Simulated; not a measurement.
# Pd6Sc2H2O4In2, a composed functional: a self-consistent calculation at fixed positions

Program: an electronic-structure code (development build), plane waves with its own PAW datasets. The cell is a stack of two films. It was generated, and needn't be a real material.

## Input

Lengths are in Å, energies in eV and positions fractional. Keys for the starting density, mixing and convergence are left out.

```yaml
crystal:
  lattice:
    - [4.569761, -0.029356, 0.007428]
    - [-0.02713, 4.219277, -0.007963]
    - [0.018237, -0.021157, 11.214684]
  atoms:
    - { symbol: Pd, position: [0.429644, 0.690514, 0.068453] }
    - { symbol: Pd, position: [0.432998, 0.694895, 0.349507] }
    - { symbol: Pd, position: [0.930735, 0.685157, 0.208823] }
    - { symbol: Pd, position: [0.929174, 0.685075, 0.492105] }
    - { symbol: Pd, position: [0.425541, 0.190236, 0.209454] }
    - { symbol: Pd, position: [0.42385, 0.200051, 0.487022] }
    - { symbol: Sc, position: [0.922348, 0.192274, 0.070563] }
    - { symbol: Sc, position: [0.929956, 0.18124, 0.34915] }
    - { symbol: H, position: [0.147881, 0.84973, 0.687871] }
    - { symbol: H, position: [0.637903, 0.421549, 0.864736] }
    - { symbol: O, position: [0.263773, 0.660534, 0.688936] }
    - { symbol: O, position: [0.759221, 0.622776, 0.863528] }
    - { symbol: O, position: [0.98667, 0.107433, 0.686118] }
    - { symbol: O, position: [0.48539, 0.154918, 0.861595] }
    - { symbol: In, position: [0.622917, 0.895168, 0.687576] }
    - { symbol: In, position: [0.122008, 0.366781, 0.865384] }
kpoints:
  mp_grid: { grid: [4, 4, 2], shift: [0.5, 0.0, 0.0] }
magnetization:
  spin_polarized: false
scf:
  occupations: { method: fermi_dirac, width: 0.1086 }
  lower_state_search: "off"
hamiltonian:
  pseudopotentials: { kind: paw }
  xc: { exchange: r2scan, correlation: pbe }
basis:
  ecutwfc: 500
```

## Result

- Free energy: -59721.0348 eV per cell, -3732.5647 eV per atom (its zero depends on the PAW datasets)
- Energy extrapolated to zero smearing: -59720.9677 eV per cell
- Valence electrons: 182
- k-points at the start of the run: 16
- Spin: not polarised

Electrons near each atom are the smooth valence density's integral over a sphere (radii in Å: Pd 1.40, Sc 1.40, H 0.66, O 0.95, In 1.40). The spheres may overlap, only waves up to 11 Å⁻¹ are summed, and the values aren't ionic charges.

| Atom | Electrons |
|---|---|
| Pd 1 | 17.28 |
| Pd 2 | 17.46 |
| Pd 3 | 17.49 |
| Pd 4 | 17.27 |
| Pd 5 | 17.50 |
| Pd 6 | 17.31 |
| Sc 7 | 9.59 |
| Sc 8 | 9.72 |
| H 9 | 1.21 |
| H 10 | 1.11 |
| O 11 | 5.96 |
| O 12 | 5.88 |
| O 13 | 5.77 |
| O 14 | 5.77 |
| In 15 | 12.01 |
| In 16 | 11.89 |

Long-wave Fourier components of the smooth valence density, as its integral over the cell times exp(-iG·r), in electrons:

| h k l | d, Å | Re | Im |
|---|---|---|---|
| 0 0 1 | 11.215 | -10.1 | -28.1 |
| 0 0 2 | 5.607 | -7.35 | -0.33 |
| 1 0 0 | 4.569 | -11.9 | -5.93 |
| 1 0 1 | 4.236 | -4.39 | 4.97 |
| 1 0 -1 | 4.227 | 3.26 | -8.88 |
| 0 1 0 | 4.219 | -4.20 | 11.0 |
| 0 1 -1 | 3.954 | -14.5 | -10.8 |
| 0 1 1 | 3.944 | -2.87 | -0.52 |
| 0 0 3 | 3.738 | -18.2 | -9.27 |
| 1 0 2 | 3.548 | 1.55 | -1.62 |
| 1 0 -2 | 3.537 | -3.36 | -1.27 |
| 0 1 -2 | 3.377 | -17.7 | 9.87 |
| 0 1 2 | 3.365 | 4.04 | -13.8 |
| 1 -1 0 | 3.120 | 0.79 | 1.88 |

This state isn't known to be the ground state.
